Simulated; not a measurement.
# Te6Li2Zr, r2SCAN: a self-consistent calculation at fixed positions

Program: an electronic-structure code (development build), plane waves with its own PAW datasets. The cell is a known structure type with other elements put in, at an estimated volume. It was generated, and needn't be a real material.

## Input

Lengths are in Å, energies in eV and positions fractional. Keys for the starting density, mixing and convergence are left out.

```yaml
crystal:
  lattice:
    - [6.608315, 0.0, 0.0]
    - [-3.304158, 5.722974, 0.0]
    - [0.0, 0.0, 6.183685]
  atoms:
    - { symbol: Te, position: [0.333, 0.0, 0.24] }
    - { symbol: Te, position: [0.0, 0.333, 0.24] }
    - { symbol: Te, position: [0.667, 0.667, 0.24] }
    - { symbol: Te, position: [0.0, 0.667, 0.76] }
    - { symbol: Te, position: [0.667, 0.0, 0.76] }
    - { symbol: Te, position: [0.333, 0.333, 0.76] }
    - { symbol: Li, position: [0.3333, 0.6667, 0.5] }
    - { symbol: Li, position: [0.6667, 0.3333, 0.5] }
    - { symbol: Zr, position: [0.0, 0.0, 0.0] }
kpoints:
  mp_grid: { grid: [3, 3, 3], shift: [0.0, 0.0, 0.5] }
magnetization:
  spin_polarized: false
scf:
  occupations: { method: fermi_dirac }
  lower_state_search: "off"
hamiltonian:
  pseudopotentials: { kind: paw }
  xc: r2scan
basis:
  ecutwfc: 500
```

## Result

- Free energy: -46576.3320 eV per cell, -5175.1480 eV per atom (its zero depends on the PAW datasets)
- Energy extrapolated to zero smearing: -46576.1831 eV per cell
- Valence electrons: 114
- k-points at the start of the run: 10
- Spin: not polarised

Electrons near each atom are the smooth valence density's integral over a sphere (radii in Å: Te 1.40, Li 1.40, Zr 1.40). The spheres may overlap, only waves up to 11 Å⁻¹ are summed, and the values aren't ionic charges.

| Atom | Electrons |
|---|---|
| Te 1 | 14.12 |
| Te 2 | 14.12 |
| Te 3 | 14.12 |
| Te 4 | 14.12 |
| Te 5 | 14.12 |
| Te 6 | 14.12 |
| Li 7 | 2.94 |
| Li 8 | 2.94 |
| Zr 9 | 10.44 |

Long-wave Fourier components of the smooth valence density, as its integral over the cell times exp(-iG·r), in electrons:

| h k l | d, Å | Re | Im |
|---|---|---|---|
| 0 0 1 | 6.184 | 9.98 | 0.00 |
| 0 1 0 | 5.723 | 7.19 | 0.00 |
| 1 0 0 | 5.723 | 7.19 | 0.00 |
| 1 -1 0 | 5.723 | 7.19 | 0.00 |
| 0 1 1 | 4.200 | 10.3 | 0.00 |
| 0 1 -1 | 4.200 | 10.3 | 0.00 |
| 1 0 1 | 4.200 | 10.3 | 0.00 |
| 1 0 -1 | 4.200 | 10.3 | 0.00 |
| 1 -1 1 | 4.200 | 10.3 | 0.00 |
| 1 -1 -1 | 4.200 | 10.3 | 0.00 |
| 1 1 0 | 3.304 | -19.9 | 0.00 |
| 1 -2 0 | 3.304 | -19.9 | 0.00 |
| 2 -1 0 | 3.304 | -19.9 | 0.00 |
| 0 0 2 | 3.092 | -47.5 | 0.00 |

This state isn't known to be the ground state.
